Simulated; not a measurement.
# Li2GeZn, revPBE: a self-consistent calculation at fixed positions

Program: an electronic-structure code (development build), plane waves with its own PAW datasets. The cell is a known structure type with other elements put in, then strained and with its atoms displaced. It was generated, and needn't be a real material.

## Input

Lengths are in Å, energies in eV and positions fractional. Keys for the starting density, mixing and convergence are left out.

```yaml
crystal:
  lattice:
    - [-0.002417, 3.210619, 3.208869]
    - [3.212185, -0.002717, 3.209169]
    - [3.20958, 3.208314, -0.000112]
  atoms:
    - { symbol: Li, position: [0.293951, 0.278949, 0.241398] }
    - { symbol: Li, position: [0.747468, 0.769494, 0.753064] }
    - { symbol: Ge, position: [0.976901, 0.050589, 0.996962] }
    - { symbol: Zn, position: [0.475994, 0.507527, 0.492362] }
kpoints:
  mp_grid: { grid: [5, 5, 5], shift: [0.0, 0.0, 0.0] }
magnetization:
  spin_polarized: false
scf:
  occupations: { method: fermi_dirac, width: 0.0165 }
  lower_state_search: "off"
hamiltonian:
  pseudopotentials: { kind: paw }
  xc: revpbe
basis:
  ecutwfc: 420
```

## Result

- Free energy: -8033.1183 eV per cell, -2008.2796 eV per atom (its zero depends on the PAW datasets)
- Energy extrapolated to zero smearing: -8033.1162 eV per cell
- Valence electrons: 32
- k-points at the start of the run: 63
- Spin: not polarised

Electrons near each atom are the smooth valence density's integral over a sphere (radii in Å: Li 1.40, Ge 1.40, Zn 1.40). The spheres may overlap, only waves up to 11 Å⁻¹ are summed, and the values aren't ionic charges.

| Atom | Electrons |
|---|---|
| Li 1 | 2.81 |
| Li 2 | 2.78 |
| Ge 3 | 12.70 |
| Zn 4 | 11.01 |

Long-wave Fourier components of the smooth valence density, as the integral over the cell of the density times exp(-iG·r), in electrons:

| h k l | d, Å | Re | Im |
|---|---|---|---|
| 0 1 0 | 3.709 | 0.79 | -2.92 |
| 1 0 0 | 3.709 | 0.81 | 0.23 |
| 0 0 1 | 3.705 | 1.62 | -0.25 |
| 1 1 1 | 3.705 | 2.03 | -3.23 |
| 0 1 1 | 3.212 | 14.5 | -2.42 |
| 1 0 1 | 3.211 | 14.6 | 3.82 |
| 1 1 0 | 3.209 | 14.9 | 0.26 |
| 1 -1 0 | 2.273 | 17.1 | 5.00 |
| 1 2 1 | 2.270 | 17.0 | -4.15 |
| 1 0 -1 | 2.270 | 17.9 | 1.27 |
| 0 1 -1 | 2.270 | 17.6 | -3.84 |
| 2 1 1 | 2.270 | 17.5 | 0.88 |
| 1 1 2 | 2.269 | 17.9 | -0.44 |
| 0 2 1 | 1.938 | -0.39 | -3.81 |

This state isn't known to be the ground state.
